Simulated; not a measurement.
# NiSbPr, r2SCAN +U: a self-consistent calculation at fixed positions

Program: an electronic-structure code (development build), plane waves with its own PAW datasets. The cell is a crystal's, with a point defect. It was generated, and needn't be a real material.

## Input

Lengths are in Å, energies in eV and positions fractional. Keys for the starting density, mixing and convergence are left out.

```yaml
crystal:
  lattice:
    - [0.03597, 3.175018, 3.287399]
    - [3.373904, -0.038748, 3.362117]
    - [3.267694, 3.143526, 0.067462]
  atoms:
    - { symbol: Ni, position: [0.177121, 0.256183, 0.33057] }
    - { symbol: Sb, position: [0.020551, 0.0171, 0.00612] }
    - { symbol: Pr, position: [0.49502, 0.479767, 0.509621] }
kpoints:
  mp_grid: { grid: [5, 5, 5], shift: [0.5, 0.0, 0.0] }
magnetization:
  spin_polarized: false
scf:
  occupations: { method: fermi_dirac, width: 0.0277 }
hamiltonian:
  pseudopotentials: { kind: paw }
  xc: r2scan
  hubbard:
    projectors: all-electron-ortho-atomic
    sites: [{ species: Ni, l: d, u: 2.36, j: 0.5 }]
basis:
  ecutwfc: 500
```

## Result

- Free energy: -19293.1188 eV per cell, -6431.0396 eV per atom (its zero depends on the PAW datasets)
- Energy extrapolated to zero smearing: -19293.1003 eV per cell
- Valence electrons: 46
- k-points at the start of the run: 63
- Spin: not polarised

Electrons near each atom are the smooth valence density's integral over a sphere (radii in Å: Ni 1.38, Sb 1.40, Pr 1.40). The spheres may overlap, only waves up to 11 Å⁻¹ are summed, and the values aren't ionic charges.

| Atom | Electrons |
|---|---|
| Ni 1 | 17.80 |
| Sb 2 | 13.29 |
| Pr 3 | 10.52 |

Eigenvalues of the Hubbard occupation matrices (for one spin):

- Ni 1 3d: 0.88 0.89 0.90 0.90 0.91

Long-wave Fourier components of the smooth valence density, as the integral over the cell of the density times exp(-iG·r), in electrons:

| h k l | d, Å | Re | Im |
|---|---|---|---|
| 0 1 0 | 3.842 | 2.57 | -17.2 |
| 1 1 1 | 3.781 | 4.17 | 11.4 |
| 1 0 0 | 3.731 | 9.77 | -15.0 |
| 0 0 1 | 3.682 | -4.05 | -13.0 |
| 0 1 1 | 3.300 | 3.60 | 6.46 |
| 1 1 0 | 3.289 | 2.48 | -7.07 |
| 1 0 1 | 3.178 | 1.12 | -1.06 |
| 1 2 1 | 2.381 | 22.1 | -3.32 |
| 1 -1 0 | 2.314 | 20.7 | 5.14 |
| 0 1 -1 | 2.287 | 20.5 | 5.45 |
| 2 1 1 | 2.284 | 20.4 | 2.02 |
| 1 0 -1 | 2.281 | 16.7 | 9.27 |
| 1 1 2 | 2.265 | 19.3 | -8.44 |
| 0 2 1 | 2.019 | 9.13 | 6.80 |

This state isn't known to be the ground state. Spin polarisation was switched off, and a magnetic state may lie much lower.
